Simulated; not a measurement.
# TmS2Na, PBE with spin-orbit coupling: a self-consistent calculation at fixed positions

Program: an electronic-structure code (development build), plane waves with its own PAW datasets. The cell is a known structure type with other elements put in, at an estimated volume. It was generated, and needn't be a real material.

## Input

Lengths are in Å, energies in eV and positions fractional. Keys for the starting density, mixing and convergence are left out.

```yaml
crystal:
  lattice:
    - [1.95999, 3.394801, 0.0]
    - [-1.95999, 3.394801, 0.0]
    - [0.0, -2.263197, 6.554814]
  atoms:
    - { symbol: Tm, position: [0.0, 0.0, 0.0], spin: 2, spin_axis: [0.0, -0.32637, 0.94524] }
    - { symbol: S, position: [0.25749, 0.25749, 0.77247] }
    - { symbol: S, position: [0.74251, 0.74251, 0.22753] }
    - { symbol: Na, position: [0.5, 0.5, 0.5] }
kpoints:
  mp_grid: { grid: [5, 5, 3], shift: [0.5, 0.5, 0.0] }
magnetization:
  noncollinear: true
  spin_orbit: true
scf:
  occupations: { method: fermi_dirac }
hamiltonian:
  pseudopotentials: { kind: paw_fr }
  xc: pbe
basis:
  ecutwfc: 420
```

## Result

- Free energy: -16224.1455 eV per cell, -4056.0364 eV per atom (its zero depends on the PAW datasets)
- Energy extrapolated to zero smearing: -16224.0530 eV per cell
- Valence electrons: 44
- k-points at the start of the run: 24
- Spin: spinor wavefunctions
- Total spin moment of the cell: about (0.0, -1.4, 0.6) μB

Electrons near each atom are the smooth valence density's integral over a sphere (radii in Å: Tm 1.40, S 1.32, Na 1.40). The spheres may overlap, only waves up to 11 Å⁻¹ are summed, and the values aren't ionic charges. The spin moments are the program's own, under a smooth weight round each atom that overlaps its neighbours', so an atom can show some of a neighbour's spin and they needn't add up to the total.

| Atom | Electrons | Spin moment (x, y, z), μB |
|---|---|---|
| Tm 1 | 20.77 | 0.00, -1.19, 0.55 |
| S 2 | 5.40 | 0.00, -0.05, 0.02 |
| S 3 | 5.40 | 0.00, -0.05, 0.02 |
| Na 4 | 8.26 | 0.00, 0.00, 0.00 |

Long-wave Fourier components of the smooth valence density, as its integral over the cell times exp(-iG·r), in electrons:

| h k l | d, Å | Re | Im |
|---|---|---|---|
| 0 0 1 | 6.555 | 13.9 | 0.00 |
| 0 1 0 | 3.345 | 9.32 | 0.00 |
| 1 0 0 | 3.345 | 9.32 | 0.00 |
| 1 1 -1 | 3.345 | 9.33 | 0.00 |
| 0 0 2 | 3.277 | 17.4 | 0.00 |
| 1 1 0 | 3.209 | 17.1 | 0.00 |
| 0 1 -1 | 3.209 | 17.1 | 0.00 |
| 1 0 -1 | 3.209 | 17.1 | 0.00 |
| 0 1 1 | 2.793 | 26.1 | 0.00 |
| 1 0 1 | 2.793 | 26.1 | 0.00 |
| 1 1 -2 | 2.793 | 26.1 | 0.00 |
| 1 1 1 | 2.570 | 7.04 | 0.00 |
| 0 1 -2 | 2.570 | 7.04 | 0.00 |
| 1 0 -2 | 2.570 | 7.04 | 0.00 |

This state isn't known to be the ground state. An open f shell has many self-consistent states, and a run often ends in a higher one.
